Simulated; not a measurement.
# NCH5, PBE: a self-consistent calculation at fixed positions

Program: an electronic-structure code (development build), plane waves with its own PAW datasets. The system is an isolated atom, molecule or cluster in a periodic box.

## Input

Lengths are in Å, energies in eV and positions fractional. Keys for the starting density, mixing and convergence are left out.

```yaml
crystal:
  lattice:
    - [11.187808, 0.0, 0.0]
    - [0.0, 11.494988, 0.0]
    - [0.0, 0.0, 11.91929]
  atoms:
    - { symbol: "N", position: [0.580115497, 0.508938958, 0.459665307] }
    - { symbol: C, position: [0.500009181, 0.492431614, 0.550275028] }
    - { symbol: H, position: [0.590291185, 0.601239803, 0.454215333] }
    - { symbol: H, position: [0.534159628, 0.501530686, 0.384565147] }
    - { symbol: H, position: [0.532109214, 0.565995388, 0.615434853] }
    - { symbol: H, position: [0.522065187, 0.398760197, 0.577900363] }
    - { symbol: H, position: [0.409708815, 0.495634725, 0.53064369] }
kpoints:
  mp_grid: { grid: [1, 1, 1], shift: [0.0, 0.0, 0.0] }
magnetization:
  spin_polarized: false
scf:
  occupations: { method: fermi_dirac }
  lower_state_search: "off"
hamiltonian:
  pseudopotentials: { kind: paw }
  xc: pbe
basis:
  ecutwfc: 420
```

## Result

- Free energy: -714.7686 eV per cell, -102.1098 eV per atom (its zero depends on the PAW datasets)
- Energy extrapolated to zero smearing: -714.7686 eV per cell
- Valence electrons: 14
- k-points at the start of the run: 1
- Spin: not polarised

Electrons near each atom are the smooth valence density's integral over a sphere (radii in Å: N 1.02, C 1.06, H 0.66). The spheres may overlap, only waves up to 11 Å⁻¹ are summed, and the values aren't ionic charges.

| Atom | Electrons |
|---|---|
| N 1 | 5.46 |
| C 2 | 4.69 |
| H 3 | 0.89 |
| H 4 | 0.94 |
| H 5 | 0.76 |
| H 6 | 0.82 |
| H 7 | 0.95 |

Long-wave Fourier components of the smooth valence density, as its integral over the cell times exp(-iG·r), in electrons:

| h k l | d, Å | Re | Im |
|---|---|---|---|
| 0 0 1 | 11.919 | -12.6 | 0.38 |
| 0 1 0 | 11.495 | -13.1 | 0.37 |
| 1 0 0 | 11.188 | -12.5 | 2.98 |
| 0 1 1 | 8.274 | 12.1 | -0.59 |
| 0 1 -1 | 8.274 | 11.5 | -0.05 |
| 1 0 1 | 8.157 | 12.0 | -3.24 |
| 1 0 -1 | 8.157 | 10.4 | -2.17 |
| 1 1 0 | 8.017 | 11.3 | -3.04 |
| 1 -1 0 | 8.017 | 12.1 | -2.51 |
| 1 1 1 | 6.652 | -11.2 | 3.24 |
| 1 1 -1 | 6.652 | -9.17 | 2.23 |
| 1 -1 1 | 6.652 | -11.4 | 2.63 |
| 1 -1 -1 | 6.652 | -10.4 | 1.96 |
| 0 0 2 | 5.960 | 9.09 | -0.47 |

This state isn't known to be the ground state.
